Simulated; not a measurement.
# ClBi2O4Ce, r2SCAN +U: a self-consistent calculation at fixed positions

Program: an electronic-structure code (development build), plane waves with its own PAW datasets. The cell is a known structure type with other elements put in, then strained and with its atoms displaced. It was generated, and needn't be a real material.

## Input

Lengths are in Å, energies in eV and positions fractional. Keys for the starting density, mixing and convergence are left out.

```yaml
crystal:
  lattice:
    - [3.922083, -0.009496, 0.018295]
    - [-0.009496, 3.962689, 0.009962]
    - [0.042336, 0.023053, 9.054105]
  symmetry: { detect: false, time_reversal: true }
  atoms:
    - { symbol: Cl, position: [0.993559, 0.004047, 0.503486] }
    - { symbol: Bi, position: [0.523383, 0.441923, 0.717418] }
    - { symbol: Bi, position: [0.500846, 0.487092, 0.282527] }
    - { symbol: O, position: [0.500704, 0.99699, 0.853741] }
    - { symbol: O, position: [0.000119, 0.480288, 0.844476] }
    - { symbol: O, position: [0.519052, 0.012202, 0.160374] }
    - { symbol: O, position: [0.003223, 0.498106, 0.151444] }
    - { symbol: Ce, position: [0.021542, 0.007601, 0.996378] }
kpoints:
  mp_grid: { grid: [5, 5, 2], shift: [0.5, 0.5, 0.0] }
magnetization:
  spin_polarized: false
scf:
  occupations: { method: gaussian, width: 0.0201 }
hamiltonian:
  pseudopotentials: { kind: paw }
  xc: r2scan
  hubbard:
    projectors: all-electron-ortho-atomic
    sites: [{ species: Ce, l: f, u_eff: 6.42 }]
basis:
  ecutwfc: 500
```

## Result

- Free energy: -34773.7168 eV per cell, -4346.7146 eV per atom (its zero depends on the PAW datasets)
- Energy extrapolated to zero smearing: -34773.7160 eV per cell
- Valence electrons: 73
- k-points at the start of the run: 26
- Spin: not polarised

Electrons near each atom are the smooth valence density's integral over a sphere (radii in Å: Cl 1.28, Bi 1.40, O 0.95, Ce 1.40). The spheres may overlap, only waves up to 11 Å⁻¹ are summed, and the values aren't ionic charges.

| Atom | Electrons |
|---|---|
| Cl 1 | 6.19 |
| Bi 2 | 12.67 |
| Bi 3 | 12.65 |
| O 4 | 5.75 |
| O 5 | 5.73 |
| O 6 | 5.72 |
| O 7 | 5.71 |
| Ce 8 | 9.29 |

Eigenvalues of the Hubbard occupation matrices (for one spin):

- Ce 8 4f: 0.01 0.01 0.01 0.01 0.02 0.04 0.35

Long-wave Fourier components of the smooth valence density, as its integral over the cell times exp(-iG·r), in electrons:

| h k l | d, Å | Re | Im |
|---|---|---|---|
| 0 0 1 | 9.054 | 11.8 | 0.15 |
| 0 0 2 | 4.527 | -14.5 | 0.33 |
| 0 1 0 | 3.963 | -7.72 | -5.74 |
| 1 0 0 | 3.922 | -8.29 | 1.32 |
| 0 1 1 | 3.637 | 7.89 | 0.61 |
| 0 1 -1 | 3.623 | 2.74 | -0.38 |
| 1 0 1 | 3.611 | 4.51 | -0.35 |
| 1 0 -1 | 3.587 | 6.14 | -1.61 |
| 0 0 3 | 3.018 | -7.59 | 1.40 |
| 0 1 2 | 2.989 | 21.0 | 3.38 |
| 1 0 2 | 2.978 | 22.9 | -2.12 |
| 0 1 -2 | 2.974 | 22.4 | 2.85 |
| 1 0 -2 | 2.951 | 20.9 | -1.32 |
| 1 -1 0 | 2.794 | 3.42 | -3.33 |

This state isn't known to be the ground state.
